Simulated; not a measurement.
# K2Cl2O4, PBE: a self-consistent calculation at fixed positions

Program: an electronic-structure code (development build), plane waves with its own PAW datasets. The cell is a slab in vacuum. It was generated, and needn't be a real material.

## Input

Lengths are in Å, energies in eV and positions fractional. Keys for the starting density, mixing and convergence are left out.

```yaml
crystal:
  lattice:
    - [7.465238, 0.0, 0.0]
    - [0.038067, 4.517765, 0.0]
    - [0.0, 0.0, 16.410485]
  atoms:
    - { symbol: K, position: [0.971219, 0.981233, 0.197293] }
    - { symbol: K, position: [0.487319, 0.992212, 0.189719] }
    - { symbol: Cl, position: [0.755229, 0.432687, 0.065571] }
    - { symbol: Cl, position: [0.239502, 0.527273, 0.05276] }
    - { symbol: O, position: [0.745893, 0.123163, 0.053002] }
    - { symbol: O, position: [0.238561, 0.873375, 0.059852] }
    - { symbol: O, position: [0.226587, 0.442421, 0.231199] }
    - { symbol: O, position: [0.72476, 0.515896, 0.162572] }
kpoints:
  mp_grid: { grid: [3, 4, 1], shift: [0.0, 0.5, 0.0] }
magnetization:
  spin_polarized: false
scf:
  occupations: { method: fermi_dirac }
  lower_state_search: "off"
hamiltonian:
  pseudopotentials: { kind: paw }
  xc: pbe
basis:
  ecutwfc: 420
```

## Result

- Free energy: -7496.4047 eV per cell, -937.0506 eV per atom (its zero depends on the PAW datasets)
- Energy extrapolated to zero smearing: -7496.2324 eV per cell
- Valence electrons: 56
- k-points at the start of the run: 6
- Spin: not polarised

Electrons near each atom are the smooth valence density's integral over a sphere (radii in Å: K 1.40, Cl 1.28, O 0.95). The spheres may overlap, only waves up to 11 Å⁻¹ are summed, and the values aren't ionic charges.

| Atom | Electrons |
|---|---|
| K 1 | 7.80 |
| K 2 | 7.81 |
| Cl 3 | 7.77 |
| Cl 4 | 6.63 |
| O 5 | 5.97 |
| O 6 | 5.69 |
| O 7 | 5.29 |
| O 8 | 5.65 |

Long-wave Fourier components of the smooth valence density, as the integral over the cell of the density times exp(-iG·r), in electrons:

| h k l | d, Å | Re | Im |
|---|---|---|---|
| 0 0 1 | 16.410 | 33.8 | -36.4 |
| 0 0 2 | 8.205 | -2.56 | -33.1 |
| 1 0 0 | 7.465 | 0.72 | 0.38 |
| 1 0 1 | 6.795 | -0.09 | 1.89 |
| 1 0 -1 | 6.795 | 0.17 | 2.75 |
| 1 0 2 | 5.522 | 4.08 | 2.68 |
| 1 0 -2 | 5.522 | -4.49 | 1.42 |
| 0 0 3 | 5.470 | -9.99 | -7.53 |
| 0 1 0 | 4.518 | 0.83 | -1.35 |
| 1 0 3 | 4.412 | 6.53 | -3.55 |
| 1 0 -3 | 4.412 | -3.71 | -5.41 |
| 0 1 1 | 4.356 | -1.09 | -2.33 |
| 0 1 -1 | 4.356 | 0.43 | 1.28 |
| 0 0 4 | 4.103 | 5.97 | 0.03 |

This state isn't known to be the ground state.
